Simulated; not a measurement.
# NiP, LDA +U with spin-orbit coupling: a self-consistent calculation at fixed positions

Program: an electronic-structure code (development build), plane waves with its own PAW datasets. The cell is a known structure type with other elements put in, at an estimated volume, with no exact symmetry. It was generated, and needn't be a real material.

## Input

Lengths are in Å, energies in eV and positions fractional. Keys for the starting density, mixing and convergence are left out.

```yaml
crystal:
  lattice:
    - [0.0, 2.58804413, 2.58804413]
    - [2.58804413, 0.0, 2.58804413]
    - [2.58804413, 2.58804413, 0.0]
  atoms:
    - { symbol: Ni, position: [0.026781243, 0.974577891, 0.024166354] }
    - { symbol: P, position: [0.248361442, 0.270849201, 0.247673442] }
kpoints:
  mp_grid: { grid: [6, 6, 6], shift: [0.0, 0.0, 0.0] }
magnetization:
  noncollinear: true
  spin_orbit: true
scf:
  occupations: { method: fermi_dirac }
hamiltonian:
  pseudopotentials: { kind: paw_fr }
  xc: lda
  hubbard:
    projectors: all-electron-ortho-atomic
    sites: [{ species: Ni, l: d, u_eff: 2.05 }]
    double_counting: amf
basis:
  ecutwfc: 420
```

## Result

- Free energy: -6499.6715 eV per cell, -3249.8358 eV per atom (its zero depends on the PAW datasets)
- Energy extrapolated to zero smearing: -6499.6484 eV per cell
- Valence electrons: 23
- k-points at the start of the run: 112
- Spin: spinor wavefunctions, with every site's spin moment under 0.01 μB

Electrons near each atom are the smooth valence density's integral over a sphere (radii in Å: Ni 1.38, P 1.39). The spheres may overlap, only waves up to 11 Å⁻¹ are summed, and the values aren't ionic charges.

| Atom | Electrons |
|---|---|
| Ni 1 | 17.89 |
| P 2 | 4.71 |

Eigenvalues of the Hubbard occupation matrices (spin and orbital together):

- Ni 1 3d: 0.83 0.83 0.84 0.84 0.85 0.85 0.93 0.93 0.94 0.94

Long-wave Fourier components of the smooth valence density, as its integral over the cell times exp(-iG·r), in electrons:

| h k l | d, Å | Re | Im |
|---|---|---|---|
| 0 0 1 | 2.988 | 13.4 | -3.75 |
| 0 1 0 | 2.988 | 13.1 | 0.51 |
| 1 0 0 | 2.988 | 13.4 | -3.97 |
| 1 1 1 | 2.988 | 13.5 | -0.49 |
| 0 1 1 | 2.588 | 11.4 | 0.25 |
| 1 0 1 | 2.588 | 10.7 | -4.00 |
| 1 1 0 | 2.588 | 11.4 | 0.05 |
| 0 1 -1 | 1.830 | 9.30 | 2.94 |
| 1 0 -1 | 1.830 | 9.80 | -0.16 |
| 1 1 2 | 1.830 | 9.32 | -2.97 |
| 1 2 1 | 1.830 | 9.74 | -0.03 |
| 1 -1 0 | 1.830 | 9.25 | -3.09 |
| 2 1 1 | 1.830 | 9.27 | -3.13 |
| 0 1 2 | 1.561 | 8.04 | -1.31 |

This state isn't known to be the ground state.
